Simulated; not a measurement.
# Hg2Lu2, PBE: a self-consistent calculation at fixed positions

Program: an electronic-structure code (development build), plane waves with its own PAW datasets. The cell is strained, with displaced atoms. It was generated, and needn't be a real material.

## Input

Lengths are in Å, energies in eV and positions fractional. Keys for the starting density, mixing and convergence are left out.

```yaml
crystal:
  lattice:
    - [7.02668, 0.100254, 0.05731]
    - [0.050127, 3.625129, 0.025147]
    - [0.028655, 0.025147, 3.77362]
  atoms:
    - { symbol: Hg, position: [0.983989, 0.896819, 0.012147] }
    - { symbol: Hg, position: [0.508228, 0.996779, 0.003309] }
    - { symbol: Lu, position: [0.240632, 0.548441, 0.506099] }
    - { symbol: Lu, position: [0.754497, 0.497055, 0.491639] }
kpoints:
  mp_grid: { grid: [3, 5, 5], shift: [0.5, 0.0, 0.0] }
magnetization:
  spin_polarized: false
scf:
  occupations: { method: fermi_dirac }
  lower_state_search: "off"
hamiltonian:
  pseudopotentials: { kind: paw }
  xc: pbe
basis:
  ecutwfc: 420
```

## Result

- Free energy: -57093.1321 eV per cell, -14273.2830 eV per atom (its zero depends on the PAW datasets)
- Energy extrapolated to zero smearing: -57093.0787 eV per cell
- Valence electrons: 90
- k-points at the start of the run: 38
- Spin: not polarised

Electrons near each atom are the smooth valence density's integral over a sphere (radii in Å: Hg 1.40, Lu 1.40). The spheres may overlap, only waves up to 11 Å⁻¹ are summed, and the values aren't ionic charges.

| Atom | Electrons |
|---|---|
| Hg 1 | 18.79 |
| Hg 2 | 18.70 |
| Lu 3 | 22.82 |
| Lu 4 | 22.86 |

Long-wave Fourier components of the smooth valence density, as its integral over the cell times exp(-iG·r), in electrons:

| h k l | d, Å | Re | Im |
|---|---|---|---|
| 1 0 0 | 7.024 | 1.94 | 2.80 |
| 0 0 1 | 3.773 | -9.12 | -1.71 |
| 0 1 0 | 3.624 | -11.1 | 14.3 |
| 2 0 0 | 3.512 | -9.28 | 0.22 |
| 1 0 1 | 3.345 | 0.08 | 1.29 |
| 1 0 -1 | 3.303 | -3.44 | 2.75 |
| 1 1 0 | 3.258 | 0.60 | 8.98 |
| 1 -1 0 | 3.184 | -9.04 | -7.08 |
| 0 1 1 | 2.631 | 50.8 | 1.78 |
| 0 1 -1 | 2.596 | 49.6 | 3.01 |
| 2 0 1 | 2.591 | 52.6 | 1.17 |
| 2 1 0 | 2.558 | 48.3 | 3.69 |
| 2 0 -1 | 2.551 | 51.4 | 2.75 |
| 1 1 1 | 2.489 | -7.17 | 7.58 |

This state isn't known to be the ground state.
